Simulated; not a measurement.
# Cs2PtCl6, PBE: a self-consistent calculation at fixed positions

Program: an electronic-structure code (development build), plane waves with its own PAW datasets. The cell is strained, with displaced atoms. It was generated, and needn't be a real material.

## Input

Lengths are in Å, energies in eV and positions fractional. Keys for the starting density, mixing and convergence are left out.

```yaml
crystal:
  lattice:
    - [0.049766, 5.135277, 5.163541]
    - [5.247317, 0.007331, 5.205976]
    - [5.207569, 5.137965, 0.047078]
  atoms:
    - { symbol: Cs, position: [0.267643, 0.253884, 0.248814] }
    - { symbol: Cs, position: [0.742012, 0.769143, 0.744021] }
    - { symbol: Pt, position: [0.986043, 0.978451, 0.986798] }
    - { symbol: Cl, position: [0.749582, 0.25862, 0.239436] }
    - { symbol: Cl, position: [0.273899, 0.744367, 0.247933] }
    - { symbol: Cl, position: [0.229172, 0.79938, 0.718472] }
    - { symbol: Cl, position: [0.749996, 0.228102, 0.74439] }
    - { symbol: Cl, position: [0.241025, 0.291256, 0.77479] }
    - { symbol: Cl, position: [0.763179, 0.761326, 0.23907] }
kpoints:
  mp_grid: { grid: [3, 3, 3], shift: [0.5, 0.0, 0.5] }
magnetization:
  spin_polarized: false
scf:
  occupations: { method: fermi_dirac }
  lower_state_search: "off"
hamiltonian:
  pseudopotentials: { kind: paw }
  xc: pbe
basis:
  ecutwfc: 420
```

## Result

- Free energy: -30350.4640 eV per cell, -3372.2738 eV per atom (its zero depends on the PAW datasets)
- Energy extrapolated to zero smearing: -30350.4441 eV per cell
- Valence electrons: 78
- k-points at the start of the run: 14
- Spin: not polarised

Electrons near each atom are the smooth valence density's integral over a sphere (radii in Å: Cs 1.40, Pt 1.40, Cl 1.28). The spheres may overlap, only waves up to 11 Å⁻¹ are summed, and the values aren't ionic charges.

| Atom | Electrons |
|---|---|
| Cs 1 | 6.69 |
| Cs 2 | 6.69 |
| Pt 3 | 16.65 |
| Cl 4 | 6.08 |
| Cl 5 | 6.06 |
| Cl 6 | 6.18 |
| Cl 7 | 6.12 |
| Cl 8 | 6.07 |
| Cl 9 | 6.21 |

Long-wave Fourier components of the smooth valence density, as the integral over the cell of the density times exp(-iG·r), in electrons:

| h k l | d, Å | Re | Im |
|---|---|---|---|
| 1 1 1 | 6.004 | 12.2 | 4.65 |
| 0 1 0 | 5.993 | 17.0 | 1.87 |
| 0 0 1 | 5.932 | 15.7 | 1.08 |
| 1 0 0 | 5.928 | 15.1 | 1.39 |
| 0 1 1 | 5.202 | 13.1 | 3.32 |
| 1 1 0 | 5.161 | 13.6 | 5.36 |
| 1 0 1 | 5.133 | 13.5 | 4.72 |
| 1 2 1 | 3.696 | 11.5 | 9.94 |
| 1 1 2 | 3.657 | 10.5 | 0.22 |
| 1 -1 0 | 3.650 | 12.1 | 0.36 |
| 2 1 1 | 3.641 | 11.1 | 7.06 |
| 0 1 -1 | 3.638 | 11.3 | -2.21 |
| 1 0 -1 | 3.632 | 11.9 | -0.91 |
| 1 2 2 | 3.148 | 5.34 | 6.41 |

This state isn't known to be the ground state.
